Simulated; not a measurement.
# Ni2Bi4Te, r2SCAN: a self-consistent calculation at fixed positions

Program: an electronic-structure code (development build), plane waves with its own PAW datasets. The cell is a crystal's, with a point defect. It was generated, and needn't be a real material.

## Input

Lengths are in Å, energies in eV and positions fractional. Keys for the starting density, mixing and convergence are left out.

```yaml
crystal:
  lattice:
    - [0.002575, 4.351455, -0.017133]
    - [6.81792, -2.171647, -0.024626]
    - [1.147022, 0.023612, -5.815449]
  atoms:
    - { symbol: Ni, position: [0.205014, 0.450092, 0.642151] }
    - { symbol: Ni, position: [0.760776, 0.53831, 0.36664] }
    - { symbol: Bi, position: [0.433174, 0.827574, 0.295795] }
    - { symbol: Bi, position: [0.594352, 0.169697, 0.703041] }
    - { symbol: Bi, position: [0.161806, 0.311071, 0.17811] }
    - { symbol: Bi, position: [0.848518, 0.685309, 0.814984] }
    - { symbol: Te, position: [0.027613, 0.036316, 0.877533] }
kpoints:
  mp_grid: { grid: [4, 3, 3], shift: [0.0, 0.0, 0.5] }
magnetization:
  spin_polarized: false
scf:
  occupations: { method: fermi_dirac }
  lower_state_search: "off"
hamiltonian:
  pseudopotentials: { kind: paw }
  xc: r2scan
basis:
  ecutwfc: 500
```

## Result

- Free energy: -68322.7850 eV per cell, -9760.3979 eV per atom (its zero depends on the PAW datasets)
- Energy extrapolated to zero smearing: -68322.7003 eV per cell
- Valence electrons: 112
- k-points at the start of the run: 19
- Spin: not polarised

Electrons near each atom are the smooth valence density's integral over a sphere (radii in Å: Ni 1.38, Bi 1.40, Te 1.40). The spheres may overlap, only waves up to 11 Å⁻¹ are summed, and the values aren't ionic charges.

| Atom | Electrons |
|---|---|
| Ni 1 | 17.41 |
| Ni 2 | 17.34 |
| Bi 3 | 12.76 |
| Bi 4 | 13.16 |
| Bi 5 | 12.78 |
| Bi 6 | 12.92 |
| Te 7 | 14.67 |

Long-wave Fourier components of the smooth valence density, as its integral over the cell times exp(-iG·r), in electrons:

| h k l | d, Å | Re | Im |
|---|---|---|---|
| 0 1 0 | 6.684 | -16.5 | -4.34 |
| 0 0 1 | 5.810 | -8.66 | 10.1 |
| 0 1 1 | 4.891 | 30.9 | 6.19 |
| 1 -1 0 | 4.138 | 8.93 | 2.01 |
| 1 0 0 | 4.137 | 10.3 | -0.23 |
| 0 1 -1 | 4.009 | 12.7 | -9.07 |
| 1 0 1 | 3.485 | 13.8 | 7.81 |
| 1 -1 -1 | 3.460 | 13.6 | -3.77 |
| 0 2 0 | 3.342 | 11.6 | -3.18 |
| 1 -1 1 | 3.288 | 13.6 | 4.80 |
| 1 0 -1 | 3.265 | 10.9 | -13.5 |
| 0 2 1 | 3.182 | 4.73 | 2.48 |
| 1 -2 0 | 3.114 | -15.8 | 3.02 |
| 1 1 0 | 3.113 | -19.0 | -5.16 |

This state isn't known to be the ground state.
